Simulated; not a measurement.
# Gd2Cd4Li2, PBE: a self-consistent calculation at fixed positions

Program: an electronic-structure code (development build), plane waves with its own PAW datasets. The cell is a known structure type with other elements put in, at an estimated volume. It was generated, and needn't be a real material.

## Input

Lengths are in Å, energies in eV and positions fractional. Keys for the starting density, mixing and convergence are left out.

```yaml
crystal:
  lattice:
    - [3.97459877, -2.29473545, 6.57917251]
    - [-1.98729988, 3.44210767, 0.0]
    - [3.97459877, 2.29473545, -6.57917251]
  atoms:
    - { symbol: Gd, position: [0.0, 0.0, 0.0] }
    - { symbol: Gd, position: [0.5, 0.0, 0.5] }
    - { symbol: Cd, position: [0.018, 0.518, 0.241] }
    - { symbol: Cd, position: [0.518, 0.518, 0.741] }
    - { symbol: Cd, position: [0.482, 0.482, 0.259] }
    - { symbol: Cd, position: [0.982, 0.482, 0.759] }
    - { symbol: Li, position: [0.0, 0.0, 0.5] }
    - { symbol: Li, position: [0.5, 0.0, 0.0] }
kpoints:
  mp_grid: { grid: [3, 6, 3], shift: [0.0, 0.0, 0.0] }
magnetization:
  spin_polarized: true
scf:
  occupations: { method: gaussian, width: 0.133 }
hamiltonian:
  pseudopotentials: { kind: paw }
  xc: pbe
basis:
  ecutwfc: 420
```

## Result

- Free energy: -52088.2044 eV per cell, -6511.0255 eV per atom (its zero depends on the PAW datasets)
- Energy extrapolated to zero smearing: -52088.1802 eV per cell
- Valence electrons: 122
- k-points at the start of the run: 28 (the crystal's symmetry wasn't imposed)
- Spin: collinear
- Total spin moment of the cell: about 0.0 μB

Electrons near each atom are the smooth valence density's integral over a sphere (radii in Å: Gd 1.40, Cd 1.40, Li 1.40). The spheres may overlap, only waves up to 11 Å⁻¹ are summed, and the values aren't ionic charges. The spin moments are the program's own, from other spheres that don't overlap.

| Atom | Electrons | Spin moment, μB |
|---|---|---|
| Gd 1 | 16.04 | -6.99 |
| Gd 2 | 16.04 | 6.99 |
| Cd 3 | 18.97 | -0.01 |
| Cd 4 | 18.97 | 0.01 |
| Cd 5 | 18.97 | 0.01 |
| Cd 6 | 18.97 | -0.01 |
| Li 7 | 2.56 | -0.02 |
| Li 8 | 2.56 | 0.02 |

Long-wave Fourier components of the smooth valence density, as its integral over the cell times exp(-iG·r), in electrons:

| h k l | d, Å | Re | Im |
|---|---|---|---|
| 1 0 -1 | 6.579 | 38.5 | 0.00 |
| 1 -1 -1 | 3.391 | 15.6 | 0.00 |
| 1 -1 1 | 3.391 | 15.6 | 0.00 |
| 1 0 1 | 3.391 | 15.6 | 0.00 |
| 2 0 -2 | 3.290 | -27.2 | 0.00 |
| 0 1 0 | 3.250 | -30.2 | 0.00 |
| 2 -1 0 | 3.250 | -30.2 | 0.00 |
| 0 0 2 | 3.250 | -30.2 | 0.00 |
| 2 -1 -2 | 2.823 | 73.1 | 0.00 |
| 0 1 -2 | 2.823 | 73.1 | 0.00 |
| 2 0 0 | 2.823 | 73.1 | 0.00 |
| 1 1 -1 | 2.594 | 1.28 | 0.00 |
| 3 -1 -1 | 2.594 | 1.28 | 0.00 |
| 1 0 -3 | 2.594 | 1.25 | 0.00 |

This state isn't known to be the ground state.
